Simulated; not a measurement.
# KSb2Br, r2SCAN: a self-consistent calculation at fixed positions

Program: an electronic-structure code (development build), plane waves with its own PAW datasets. The cell is disordered. It was generated, and needn't be a real material.

## Input

Lengths are in Å, energies in eV and positions fractional. Keys for the starting density, mixing and convergence are left out.

```yaml
crystal:
  lattice:
    - [5.237745, 0.193112, -0.702412]
    - [-0.425857, 5.692137, 0.50058]
    - [0.218556, 1.889085, 4.885611]
  atoms:
    - { symbol: K, position: [0.834712, 0.215728, 0.517035] }
    - { symbol: Sb, position: [0.395949, 0.148217, 0.010695] }
    - { symbol: Sb, position: [0.095194, 0.625618, 0.886616] }
    - { symbol: Br, position: [0.35588, 0.606221, 0.41984] }
kpoints:
  mp_grid: { grid: [4, 4, 4], shift: [0.0, 0.5, 0.5] }
magnetization:
  spin_polarized: false
scf:
  occupations: { method: fermi_dirac }
  lower_state_search: "off"
hamiltonian:
  pseudopotentials: { kind: paw }
  xc: r2scan
basis:
  ecutwfc: 500
```

## Result

- Free energy: -17333.5973 eV per cell, -4333.3993 eV per atom (its zero depends on the PAW datasets)
- Energy extrapolated to zero smearing: -17333.5544 eV per cell
- Valence electrons: 46
- k-points at the start of the run: 32
- Spin: not polarised

Electrons near each atom are the smooth valence density's integral over a sphere (radii in Å: K 1.40, Sb 1.40, Br 1.40). The spheres may overlap, only waves up to 11 Å⁻¹ are summed, and the values aren't ionic charges.

| Atom | Electrons |
|---|---|
| K 1 | 7.84 |
| Sb 2 | 12.96 |
| Sb 3 | 12.93 |
| Br 4 | 6.05 |

Long-wave Fourier components of the smooth valence density, as its integral over the cell times exp(-iG·r), in electrons:

| h k l | d, Å | Re | Im |
|---|---|---|---|
| 1 0 0 | 5.274 | 0.71 | -12.4 |
| 0 1 0 | 5.155 | -3.83 | -4.89 |
| 0 0 1 | 4.711 | 9.74 | 5.32 |
| 0 1 1 | 4.617 | -1.33 | -3.00 |
| 1 -1 0 | 3.725 | -14.3 | -4.41 |
| 1 1 0 | 3.649 | -2.39 | 11.8 |
| 1 0 -1 | 3.611 | -3.97 | -20.3 |
| 1 -1 -1 | 3.603 | -5.14 | -11.8 |
| 1 0 1 | 3.424 | -1.11 | -5.27 |
| 1 1 1 | 3.358 | -24.0 | 9.20 |
| 0 1 -1 | 2.905 | 4.56 | 4.05 |
| 0 2 1 | 2.839 | 5.35 | -11.0 |
| 2 0 0 | 2.637 | 2.19 | 6.14 |
| 0 1 2 | 2.614 | -4.70 | -16.7 |

This state isn't known to be the ground state.
